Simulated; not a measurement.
# Ru2B4, r2SCAN +U with spin-orbit coupling: a self-consistent calculation at fixed positions

Program: an electronic-structure code (development build), plane waves with its own PAW datasets. The cell is a known structure type with other elements put in, at an estimated volume. It was generated, and needn't be a real material.

## Input

Lengths are in Å, energies in eV and positions fractional. Keys for the starting density, mixing and convergence are left out.

```yaml
crystal:
  lattice:
    - [4.679232, 0.0, 0.0]
    - [0.0, 2.869076, 0.0]
    - [0.0, 0.0, 4.09183]
  atoms:
    - { symbol: Ru, position: [0.25, 0.25, 0.1535], spin: 2, spin_axis: [0.0, 0.0, 1.0] }
    - { symbol: Ru, position: [0.75, 0.75, 0.8465], spin: 2, spin_axis: [0.0, 0.0, 1.0] }
    - { symbol: B, position: [0.058, 0.25, 0.632] }
    - { symbol: B, position: [0.442, 0.25, 0.632] }
    - { symbol: B, position: [0.558, 0.75, 0.368] }
    - { symbol: B, position: [0.942, 0.75, 0.368] }
kpoints:
  mp_grid: { grid: [4, 6, 5], shift: [0.0, 0.0, 0.5] }
magnetization:
  noncollinear: true
  spin_orbit: true
scf:
  occupations: { method: fermi_dirac }
hamiltonian:
  pseudopotentials: { kind: paw_fr }
  xc: r2scan
  hubbard:
    projectors: all-electron-ortho-atomic
    sites: [{ species: Ru, l: d, u_eff: 0.68 }]
basis:
  ecutwfc: 500
```

## Result

- Free energy: -12395.1305 eV per cell, -2065.8551 eV per atom (its zero depends on the PAW datasets)
- Energy extrapolated to zero smearing: -12395.1113 eV per cell
- Valence electrons: 44
- k-points at the start of the run: 36
- Spin: spinor wavefunctions, with every site's spin moment under 0.01 μB

Electrons near each atom are the smooth valence density's integral over a sphere (radii in Å: Ru 1.40, B 1.15). The spheres may overlap, only waves up to 11 Å⁻¹ are summed, and the values aren't ionic charges.

| Atom | Electrons |
|---|---|
| Ru 1 | 15.71 |
| Ru 2 | 15.71 |
| B 3 | 3.29 |
| B 4 | 3.29 |
| B 5 | 3.29 |
| B 6 | 3.29 |

Eigenvalues of the Hubbard occupation matrices (spin and orbital together):

- Ru 1 4d: 0.62 0.62 0.63 0.63 0.70 0.71 0.78 0.78 0.81 0.81
- Ru 2 4d: 0.62 0.62 0.63 0.63 0.70 0.71 0.78 0.78 0.81 0.81

Long-wave Fourier components of the smooth valence density, as its integral over the cell times exp(-iG·r), in electrons:

| h k l | d, Å | Re | Im |
|---|---|---|---|
| 0 0 1 | 4.092 | 8.38 | 0.00 |
| 1 0 1 | 3.080 | -14.8 | 0.00 |
| 1 0 -1 | 3.080 | 14.8 | 0.00 |
| 1 1 0 | 2.446 | -16.8 | 0.00 |
| 1 -1 0 | 2.446 | 16.8 | 0.00 |
| 0 1 1 | 2.349 | -9.63 | 0.00 |
| 0 1 -1 | 2.349 | 9.63 | 0.00 |
| 2 0 0 | 2.340 | -12.1 | 0.00 |
| 1 1 1 | 2.099 | -6.40 | 0.00 |
| 1 1 -1 | 2.099 | -6.40 | 0.00 |
| 1 -1 1 | 2.099 | 6.40 | 0.00 |
| 1 -1 -1 | 2.099 | 6.40 | 0.00 |
| 0 0 2 | 2.046 | -4.62 | 0.00 |
| 2 0 1 | 2.031 | -7.71 | 0.00 |

This state isn't known to be the ground state.
